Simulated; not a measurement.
# AlO3H3, B3LYP: a self-consistent calculation at fixed positions

Program: an electronic-structure code (development build), plane waves with its own PAW datasets. The system is an isolated atom, molecule or cluster in a periodic box.

## Input

Lengths are in Å, energies in eV and positions fractional. Keys for the starting density, mixing and convergence are left out.

```yaml
crystal:
  lattice:
    - [12.71985, 0.0, 0.0]
    - [0.0, 12.71985, 0.0]
    - [0.0, 0.0, 12.71985]
  atoms:
    - { symbol: Al, position: [0.5, 0.5, 0.5] }
    - { symbol: O, position: [0.633679348, 0.5, 0.554917724] }
    - { symbol: H, position: [0.637204897, 0.5, 0.631159824] }
    - { symbol: O, position: [0.433160326, 0.615769711, 0.554917724] }
    - { symbol: H, position: [0.431397551, 0.618822927, 0.631159824] }
    - { symbol: O, position: [0.433160326, 0.384230289, 0.554917724] }
    - { symbol: H, position: [0.431397551, 0.381177073, 0.631159824] }
kpoints:
  mp_grid: { grid: [1, 1, 1], shift: [0, 0, 0] }
magnetization:
  spin_polarized: false
scf:
  occupations: { method: fermi_dirac }
hamiltonian:
  pseudopotentials: { kind: paw }
  xc: b3lyp
basis:
  ecutwfc: 420
```

## Result

- Free energy: -2297.7538 eV per cell, -328.2505 eV per atom (its zero depends on the PAW datasets)
- Valence electrons: 24
- k-points at the start of the run: 1
- Spin: not polarised

Electrons near each atom are the smooth valence density's integral over a sphere (radii in Å: Al 1.40, O 0.95, H 0.66). The spheres may overlap, only waves up to 11 Å⁻¹ are summed, and the values aren't ionic charges.

| Atom | Electrons |
|---|---|
| Al 1 | 2.84 |
| O 2 | 5.85 |
| H 3 | 1.03 |
| O 4 | 5.85 |
| H 5 | 1.03 |
| O 6 | 5.85 |
| H 7 | 1.03 |

Long-wave Fourier components of the smooth valence density, as its integral over the cell times exp(-iG·r), in electrons:

| h k l | d, Å | Re | Im |
|---|---|---|---|
| 0 0 1 | 12.720 | -21.6 | 8.30 |
| 0 1 0 | 12.720 | -19.6 | 0.00 |
| 1 0 0 | 12.720 | -19.6 | -0.51 |
| 0 1 1 | 8.994 | 17.7 | -6.76 |
| 0 1 -1 | 8.994 | 17.7 | 6.76 |
| 1 0 1 | 8.994 | 17.9 | -6.30 |
| 1 0 -1 | 8.994 | 17.5 | 7.23 |
| 1 1 0 | 8.994 | 15.8 | -0.96 |
| 1 -1 0 | 8.994 | 15.8 | -0.96 |
| 1 1 1 | 7.344 | -13.9 | 6.27 |
| 1 1 -1 | 7.344 | -14.6 | -4.54 |
| 1 -1 1 | 7.344 | -13.9 | 6.27 |
| 1 -1 -1 | 7.344 | -14.6 | -4.54 |
| 0 0 2 | 6.360 | 15.6 | -14.0 |

This state isn't known to be the ground state.
